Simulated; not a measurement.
# PdCl4Sb2, r2SCAN with spin-orbit coupling: a self-consistent calculation at fixed positions

Program: an electronic-structure code (development build), plane waves with its own PAW datasets. The cell is a known structure type with other elements put in, then strained and with its atoms displaced. It was generated, and needn't be a real material.

## Input

Lengths are in Å, energies in eV and positions fractional. Keys for the starting density, mixing and convergence are left out.

```yaml
crystal:
  lattice:
    - [6.945523, 0.007351, 0.030851]
    - [0.007351, 6.884914, 0.027206]
    - [0.018443, 0.016263, 4.185846]
  atoms:
    - { symbol: Pd, position: [0.981994, 0.974166, 0.958341], spin: 1, spin_axis: [0.19712, 0.94372, 0.26558] }
    - { symbol: Cl, position: [0.243447, 0.197022, 0.002636] }
    - { symbol: Cl, position: [0.748727, 0.236104, 0.983951] }
    - { symbol: Cl, position: [0.718432, 0.755851, 0.982307] }
    - { symbol: Cl, position: [0.24829, 0.729025, 0.001753] }
    - { symbol: Sb, position: [0.015851, 0.507129, 0.474693] }
    - { symbol: Sb, position: [0.508052, 0.987106, 0.475157] }
kpoints:
  mp_grid: { grid: [3, 3, 4], shift: [0.0, 0.0, 0.5] }
magnetization:
  noncollinear: true
  spin_orbit: true
scf:
  occupations: { method: gaussian, width: 0.1931 }
hamiltonian:
  pseudopotentials: { kind: paw_fr }
  xc: r2scan
basis:
  ecutwfc: 500
```

## Result

- Free energy: -24288.3727 eV per cell, -3469.7675 eV per atom (its zero depends on the PAW datasets)
- Energy extrapolated to zero smearing: -24288.3410 eV per cell
- Valence electrons: 76
- k-points at the start of the run: 36
- Spin: spinor wavefunctions
- Total spin moment of the cell: about (0.7, 3.3, 0.9) μB

Electrons near each atom are the smooth valence density's integral over a sphere (radii in Å: Pd 1.40, Cl 1.28, Sb 1.40). The spheres may overlap, only waves up to 11 Å⁻¹ are summed, and the values aren't ionic charges. The spin moments are the program's own, under a smooth weight round each atom that overlaps its neighbours', so an atom can show some of a neighbour's spin and they needn't add up to the total.

| Atom | Electrons | Spin moment (x, y, z), μB |
|---|---|---|
| Pd 1 | 17.21 | 0.12, 0.59, 0.17 |
| Cl 2 | 6.18 | 0.02, 0.10, 0.03 |
| Cl 3 | 6.17 | 0.03, 0.13, 0.04 |
| Cl 4 | 6.20 | 0.02, 0.10, 0.03 |
| Cl 5 | 6.16 | 0.02, 0.11, 0.03 |
| Sb 6 | 12.70 | 0.10, 0.48, 0.14 |
| Sb 7 | 12.65 | 0.07, 0.33, 0.09 |

Long-wave Fourier components of the smooth valence density, as its integral over the cell times exp(-iG·r), in electrons:

| h k l | d, Å | Re | Im |
|---|---|---|---|
| 1 0 0 | 6.945 | 15.4 | 1.10 |
| 0 1 0 | 6.885 | 18.1 | 4.55 |
| 1 1 0 | 4.895 | -8.39 | 3.88 |
| 1 -1 0 | 4.885 | -8.57 | 2.21 |
| 0 0 1 | 4.186 | 11.7 | 1.15 |
| 1 0 1 | 3.599 | 10.4 | 5.00 |
| 0 1 1 | 3.589 | 13.4 | 4.38 |
| 1 0 -1 | 3.571 | 13.3 | -1.42 |
| 0 1 -1 | 3.564 | 14.2 | -2.41 |
| 2 0 0 | 3.473 | 15.4 | -2.13 |
| 0 2 0 | 3.442 | 15.9 | 0.75 |
| 1 1 1 | 3.200 | 29.0 | 6.99 |
| 1 -1 1 | 3.179 | 29.8 | 4.29 |
| 1 -1 -1 | 3.177 | 29.2 | -7.72 |

This state isn't known to be the ground state.
